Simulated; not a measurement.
# H6Cs2Be2, PBEsol: a self-consistent calculation at fixed positions

Program: an electronic-structure code (development build), plane waves with its own PAW datasets. The cell is strained, with displaced atoms. It was generated, and needn't be a real material.

## Input

Lengths are in Å, energies in eV and positions fractional. Keys for the starting density, mixing and convergence are left out.

```yaml
crystal:
  lattice:
    - [5.04717, 0.004237, 0.00261]
    - [0.004935, 5.892143, 0.001481]
    - [-2.392923, -0.00015, 7.393075]
  atoms:
    - { symbol: H, position: [0.911546, 0.249938, 0.635552] }
    - { symbol: H, position: [0.108671, 0.750391, 0.377789] }
    - { symbol: Cs, position: [0.198721, 0.744999, 0.765134] }
    - { symbol: Cs, position: [0.82939, 0.245007, 0.220964] }
    - { symbol: H, position: [0.718745, 0.46121, 0.844856] }
    - { symbol: H, position: [0.272517, 0.950074, 0.182567] }
    - { symbol: H, position: [0.298677, 0.561302, 0.185833] }
    - { symbol: H, position: [0.700261, 0.045345, 0.82844] }
    - { symbol: Be, position: [0.762567, 0.253816, 0.755554] }
    - { symbol: Be, position: [0.242652, 0.751635, 0.225831] }
kpoints:
  mp_grid: { grid: [4, 3, 3], shift: [0.5, 0.0, 0.5] }
magnetization:
  spin_polarized: false
scf:
  occupations: { method: fermi_dirac }
  lower_state_search: "off"
hamiltonian:
  pseudopotentials: { kind: paw }
  xc: pbesol
basis:
  ecutwfc: 420
```

## Result

- Free energy: -11446.3084 eV per cell, -1144.6308 eV per atom (its zero depends on the PAW datasets)
- Energy extrapolated to zero smearing: -11446.3084 eV per cell
- Valence electrons: 28
- k-points at the start of the run: 18
- Spin: not polarised

Electrons near each atom are the smooth valence density's integral over a sphere (radii in Å: H 0.66, Cs 1.40, Be 1.31). The spheres may overlap, only waves up to 11 Å⁻¹ are summed, and the values aren't ionic charges.

| Atom | Electrons |
|---|---|
| H 1 | 0.70 |
| H 2 | 0.65 |
| Cs 3 | 6.68 |
| Cs 4 | 6.68 |
| H 5 | 0.67 |
| H 6 | 0.75 |
| H 7 | 0.76 |
| H 8 | 0.68 |
| Be 9 | 2.20 |
| Be 10 | 2.53 |

Long-wave Fourier components of the smooth valence density, as its integral over the cell times exp(-iG·r), in electrons:

| h k l | d, Å | Re | Im |
|---|---|---|---|
| 0 0 1 | 7.394 | 2.79 | 0.02 |
| 0 1 0 | 5.892 | 0.00 | 0.22 |
| 1 0 0 | 4.803 | 5.35 | -0.53 |
| 1 0 -1 | 4.750 | -4.46 | 1.31 |
| 0 1 1 | 4.609 | -6.09 | -0.76 |
| 0 1 -1 | 4.607 | 5.99 | -0.09 |
| 1 1 0 | 3.726 | 11.8 | -0.70 |
| 1 -1 0 | 3.720 | -11.7 | 0.96 |
| 1 1 -1 | 3.700 | 3.47 | -0.11 |
| 0 0 2 | 3.697 | -12.0 | -0.61 |
| 1 -1 -1 | 3.695 | -3.29 | 0.59 |
| 1 0 1 | 3.559 | 0.78 | -0.06 |
| 1 0 -2 | 3.495 | -2.59 | 1.28 |
| 0 1 2 | 3.132 | -2.46 | -0.39 |

This state isn't known to be the ground state.
